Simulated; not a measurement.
# Si4Fe2F4, HSE06: a self-consistent calculation at fixed positions

Program: an electronic-structure code (development build), plane waves with its own PAW datasets. The cell is a known structure type with other elements put in, at an estimated volume. It was generated, and needn't be a real material.

## Input

Lengths are in Å, energies in eV and positions fractional. Keys for the starting density, mixing and convergence are left out.

```yaml
crystal:
  lattice:
    - [5.98293, 0.0, 0.0]
    - [0.0, 5.98293, 0.0]
    - [0.0, 0.0, 3.324785]
  atoms:
    - { symbol: Si, position: [0.394, 0.894, 0.0] }
    - { symbol: Si, position: [0.106, 0.394, 0.0] }
    - { symbol: Si, position: [0.606, 0.106, 0.0] }
    - { symbol: Si, position: [0.894, 0.606, 0.0] }
    - { symbol: Fe, position: [0.0, 0.0, 0.0] }
    - { symbol: Fe, position: [0.5, 0.5, 0.0] }
    - { symbol: F, position: [0.183, 0.683, 0.5] }
    - { symbol: F, position: [0.317, 0.183, 0.5] }
    - { symbol: F, position: [0.817, 0.317, 0.5] }
    - { symbol: F, position: [0.683, 0.817, 0.5] }
kpoints:
  mp_grid: { grid: [2, 2, 4], shift: [0, 0, 0] }
magnetization:
  spin_polarized: false
scf:
  occupations: { method: fermi_dirac }
hamiltonian:
  pseudopotentials: { kind: paw }
  xc: hse06
basis:
  ecutwfc: 420
```

## Result

The hybrid ran on the mesh above. Its free energy and density were then corrected to a 3×3×5 mesh, by adding the change that a PBE run showed between the two meshes.

- Free energy: -14712.8243 eV per cell, -1471.2824 eV per atom (its zero depends on the PAW datasets)
- Valence electrons: 76
- k-points at the start of the run: 9
- Spin: not polarised

Electrons near each atom are the smooth valence density's integral over a sphere (radii in Å: Si 1.40, Fe 1.40, F 0.96). The spheres may overlap, only waves up to 11 Å⁻¹ are summed, and the values aren't ionic charges.

| Atom | Electrons |
|---|---|
| Si 1 | 3.74 |
| Si 2 | 3.74 |
| Si 3 | 3.74 |
| Si 4 | 3.74 |
| Fe 5 | 15.61 |
| Fe 6 | 15.61 |
| F 7 | 6.69 |
| F 8 | 6.69 |
| F 9 | 6.69 |
| F 10 | 6.69 |

Long-wave Fourier components of the smooth valence density, as its integral over the cell times exp(-iG·r), in electrons:

| h k l | d, Å | Re | Im |
|---|---|---|---|
| 1 1 0 | 4.231 | 17.4 | 0.00 |
| 1 -1 0 | 4.231 | 17.4 | 0.00 |
| 0 0 1 | 3.325 | 8.01 | 0.00 |
| 0 2 0 | 2.991 | 9.14 | 0.00 |
| 2 0 0 | 2.991 | 9.14 | 0.00 |
| 1 2 0 | 2.676 | -12.5 | 0.00 |
| 1 -2 0 | 2.676 | 12.5 | 0.00 |
| 2 1 0 | 2.676 | 12.5 | 0.00 |
| 2 -1 0 | 2.676 | -12.5 | 0.00 |
| 1 1 1 | 2.614 | 22.9 | 0.00 |
| 1 1 -1 | 2.614 | 22.9 | 0.00 |
| 1 -1 1 | 2.614 | 22.9 | 0.00 |
| 1 -1 -1 | 2.614 | 22.9 | 0.00 |
| 0 2 1 | 2.224 | 31.3 | 0.00 |

This state isn't known to be the ground state.
